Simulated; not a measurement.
# Sn4O12Ba4, PBE +U: a self-consistent calculation at fixed positions

Program: an electronic-structure code (development build), plane waves with its own PAW datasets. The cell is a crystal's, with a point defect. It was generated, and needn't be a real material.

## Input

Lengths are in Å, energies in eV and positions fractional. Keys for the starting density, mixing and convergence are left out.

```yaml
crystal:
  lattice:
    - [4.11264175, 4.11264175, 0.0]
    - [-4.11264175, 4.11264175, 0.0]
    - [0.0, 0.0, 8.22528351]
  atoms:
    - { symbol: Sn, position: [0.0, 0.0, 0.0] }
    - { symbol: Sn, position: [0.0, 0.0, 0.5] }
    - { symbol: Sn, position: [0.5, 0.5, 0.009878889] }
    - { symbol: Sn, position: [0.5, 0.5, 0.490121111] }
    - { symbol: O, position: [0.25, 0.75, 0.0] }
    - { symbol: O, position: [0.25, 0.75, 0.5] }
    - { symbol: O, position: [0.75, 0.25, 0.0] }
    - { symbol: O, position: [0.75, 0.25, 0.5] }
    - { symbol: O, position: [0.25, 0.25, 0.0] }
    - { symbol: O, position: [0.25, 0.25, 0.5] }
    - { symbol: O, position: [0.75, 0.75, 0.0] }
    - { symbol: O, position: [0.75, 0.75, 0.5] }
    - { symbol: O, position: [0.0, 0.0, 0.25] }
    - { symbol: O, position: [0.0, 0.0, 0.75] }
    - { symbol: O, position: [0.5, 0.5, 0.25] }
    - { symbol: O, position: [0.5, 0.5, 0.75], spin: 1.0 }
    - { symbol: Ba, position: [0.5, 0.0, 0.25] }
    - { symbol: Ba, position: [0.5, 0.0, 0.75] }
    - { symbol: Ba, position: [0.0, 0.5, 0.25] }
    - { symbol: Ba, position: [0.0, 0.5, 0.75] }
kpoints:
  mp_grid: { grid: [3, 3, 3], shift: [0.0, 0.0, 0.0] }
magnetization:
  spin_polarized: true
scf:
  occupations: { method: fermi_dirac }
hamiltonian:
  pseudopotentials: { kind: paw }
  xc: pbe
  hubbard:
    projectors: all-electron-ortho-atomic
    sites: [{ species: O, l: p, u_eff: 6.62 }]
basis:
  ecutwfc: 420
total_charge: 1
```

## Result

- Free energy: -54703.2373 eV per cell, -2735.1619 eV per atom (its zero depends on the PAW datasets)
- Energy extrapolated to zero smearing: -54703.2373 eV per cell
- Valence electrons: 167
- k-points at the start of the run: 14 (the crystal's symmetry wasn't imposed)
- Spin: collinear
- Total spin moment of the cell: about 1.0 μB

Electrons near each atom are the smooth valence density's integral over a sphere (radii in Å: Sn 1.40, O 0.95, Ba 1.40). The spheres may overlap, only waves up to 11 Å⁻¹ are summed, and the values aren't ionic charges. The spin moments are the program's own, from other spheres that don't overlap.

| Atom | Electrons | Spin moment, μB |
|---|---|---|
| Sn 1 | 12.63 | 0.00 |
| Sn 2 | 12.63 | 0.00 |
| Sn 3 | 12.68 | 0.00 |
| Sn 4 | 12.68 | 0.00 |
| O 5 | 5.80 | 0.00 |
| O 6 | 5.80 | 0.00 |
| O 7 | 5.80 | 0.00 |
| O 8 | 5.80 | 0.00 |
| O 9 | 5.80 | 0.01 |
| O 10 | 5.80 | 0.01 |
| O 11 | 5.80 | 0.01 |
| O 12 | 5.80 | 0.01 |
| O 13 | 5.80 | 0.00 |
| O 14 | 5.80 | 0.00 |
| O 15 | 5.87 | 0.00 |
| O 16 | 5.52 | 0.82 |
| Ba 17 | 7.35 | 0.00 |
| Ba 18 | 7.35 | 0.01 |
| Ba 19 | 7.35 | 0.00 |
| Ba 20 | 7.35 | 0.01 |

Long-wave Fourier components of the smooth valence density, as its integral over the cell times exp(-iG·r), in electrons:

| h k l | d, Å | Re | Im |
|---|---|---|---|
| 0 0 1 | 8.225 | 0.00 | -1.78 |
| 0 1 0 | 5.816 | 0.31 | 0.00 |
| 1 0 0 | 5.816 | 0.31 | 0.00 |
| 0 1 1 | 4.749 | 0.00 | 1.61 |
| 0 1 -1 | 4.749 | 0.00 | -1.61 |
| 1 0 1 | 4.749 | 0.00 | 1.61 |
| 1 0 -1 | 4.749 | 0.00 | -1.61 |
| 0 0 2 | 4.113 | 39.4 | 0.00 |
| 1 1 0 | 4.113 | 39.0 | 0.00 |
| 1 -1 0 | 4.113 | 38.8 | 0.00 |
| 1 1 1 | 3.679 | 0.00 | -1.33 |
| 1 1 -1 | 3.679 | 0.00 | 1.33 |
| 1 -1 1 | 3.679 | 0.00 | -1.46 |
| 1 -1 -1 | 3.679 | 0.00 | 1.46 |

This state isn't known to be the ground state.
